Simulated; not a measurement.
# HgBr2La2, r2SCAN: a self-consistent calculation at fixed positions

Program: an electronic-structure code (development build), plane waves with its own PAW datasets. The cell is a known structure type with other elements put in, at an estimated volume. It was generated, and needn't be a real material.

## Input

Lengths are in Å, energies in eV and positions fractional. Keys for the starting density, mixing and convergence are left out.

```yaml
crystal:
  lattice:
    - [4.689677, 4.689677, 0.0]
    - [4.689677, -4.689677, 0.0]
    - [0.0, 0.0, -4.689677]
  atoms:
    - { symbol: Hg, position: [0.0, 0.0, 0.0] }
    - { symbol: Br, position: [0.25, 0.75, 0.0] }
    - { symbol: Br, position: [0.75, 0.25, 0.0] }
    - { symbol: La, position: [0.25, 0.25, 0.5] }
    - { symbol: La, position: [0.75, 0.75, 0.5] }
kpoints:
  mp_grid: { grid: [3, 3, 4], shift: [0.5, 0.5, 0.5] }
magnetization:
  spin_polarized: false
scf:
  occupations: { method: cold, width: 0.0122 }
  lower_state_search: "off"
hamiltonian:
  pseudopotentials: { kind: paw }
  xc: r2scan
basis:
  ecutwfc: 500
```

## Result

- Free energy: -31941.8769 eV per cell, -6388.3754 eV per atom (its zero depends on the PAW datasets)
- Energy extrapolated to zero smearing: -31941.8769 eV per cell
- Valence electrons: 56
- k-points at the start of the run: 8
- Spin: not polarised

Electrons near each atom are the smooth valence density's integral over a sphere (radii in Å: Hg 1.40, Br 1.40, La 1.40). The spheres may overlap, only waves up to 11 Å⁻¹ are summed, and the values aren't ionic charges.

| Atom | Electrons |
|---|---|
| Hg 1 | 18.98 |
| Br 2 | 6.18 |
| Br 3 | 6.18 |
| La 4 | 8.09 |
| La 5 | 8.09 |

Long-wave Fourier components of the smooth valence density, as its integral over the cell times exp(-iG·r), in electrons:

| h k l | d, Å | Re | Im |
|---|---|---|---|
| 0 1 0 | 6.632 | 18.0 | 0.00 |
| 1 0 0 | 6.632 | 18.0 | 0.00 |
| 0 0 1 | 4.690 | 12.7 | 0.00 |
| 1 1 0 | 4.690 | 12.7 | 0.00 |
| 1 -1 0 | 4.690 | 20.2 | 0.00 |
| 0 1 1 | 3.829 | 14.6 | 0.00 |
| 0 1 -1 | 3.829 | 14.6 | 0.00 |
| 1 0 1 | 3.829 | 14.6 | 0.00 |
| 1 0 -1 | 3.829 | 14.6 | 0.00 |
| 0 2 0 | 3.316 | -2.42 | 0.00 |
| 1 1 1 | 3.316 | 29.4 | 0.00 |
| 1 1 -1 | 3.316 | 29.4 | 0.00 |
| 1 -1 1 | 3.316 | -2.39 | 0.00 |
| 1 -1 -1 | 3.316 | -2.39 | 0.00 |

This state isn't known to be the ground state.
